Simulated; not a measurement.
# Hf2Si4, LDA with spin-orbit coupling: a self-consistent calculation at fixed positions

Program: an electronic-structure code (development build), plane waves with its own PAW datasets. The cell is a known structure type with other elements put in, at an estimated volume. It was generated, and needn't be a real material.

## Input

Lengths are in Å, energies in eV and positions fractional. Keys for the starting density, mixing and convergence are left out.

```yaml
crystal:
  lattice:
    - [3.723147, 0.0, 0.0]
    - [1.861573, -7.320607, 0.0]
    - [0.0, 0.0, -3.688407]
  atoms:
    - { symbol: Hf, position: [0.106, 0.788, 0.75] }
    - { symbol: Hf, position: [0.894, 0.212, 0.25] }
    - { symbol: Si, position: [0.75, 0.5, 0.75] }
    - { symbol: Si, position: [0.25, 0.5, 0.25] }
    - { symbol: Si, position: [0.441, 0.118, 0.75] }
    - { symbol: Si, position: [0.559, 0.882, 0.25] }
kpoints:
  mp_grid: { grid: [5, 3, 5], shift: [0.0, 0.0, 0.0] }
magnetization:
  noncollinear: true
  spin_orbit: true
scf:
  occupations: { method: fermi_dirac, width: 0.0274 }
hamiltonian:
  pseudopotentials: { kind: paw_fr }
  xc: lda
basis:
  ecutwfc: 420
```

## Result

- Free energy: -33427.6218 eV per cell, -5571.2703 eV per atom (its zero depends on the PAW datasets)
- Energy extrapolated to zero smearing: -33427.6189 eV per cell
- Valence electrons: 68
- k-points at the start of the run: 24
- Spin: spinor wavefunctions, with every site's spin moment under 0.01 μB

Electrons near each atom are the smooth valence density's integral over a sphere (radii in Å: Hf 1.40, Si 1.40). The spheres may overlap, only waves up to 11 Å⁻¹ are summed, and the values aren't ionic charges.

| Atom | Electrons |
|---|---|
| Hf 1 | 24.19 |
| Hf 2 | 24.19 |
| Si 3 | 3.44 |
| Si 4 | 3.44 |
| Si 5 | 3.55 |
| Si 6 | 3.55 |

Long-wave Fourier components of the smooth valence density, as its integral over the cell times exp(-iG·r), in electrons:

| h k l | d, Å | Re | Im |
|---|---|---|---|
| 0 1 0 | 7.321 | 9.64 | 0.00 |
| 0 2 0 | 3.660 | -31.1 | 0.00 |
| 1 0 0 | 3.608 | 27.4 | 0.00 |
| 1 1 0 | 3.608 | 27.4 | 0.00 |
| 0 1 1 | 3.294 | -34.0 | 0.00 |
| 0 1 -1 | 3.294 | 34.0 | 0.00 |
| 1 2 0 | 2.960 | -15.3 | 0.00 |
| 1 -1 0 | 2.960 | -15.3 | 0.00 |
| 0 2 1 | 2.598 | -13.0 | 0.00 |
| 0 2 -1 | 2.598 | 13.0 | 0.00 |
| 1 0 1 | 2.579 | 18.4 | 0.00 |
| 1 0 -1 | 2.579 | -18.4 | 0.00 |
| 1 1 1 | 2.579 | -18.4 | 0.00 |
| 1 1 -1 | 2.579 | 18.4 | 0.00 |

This state isn't known to be the ground state.
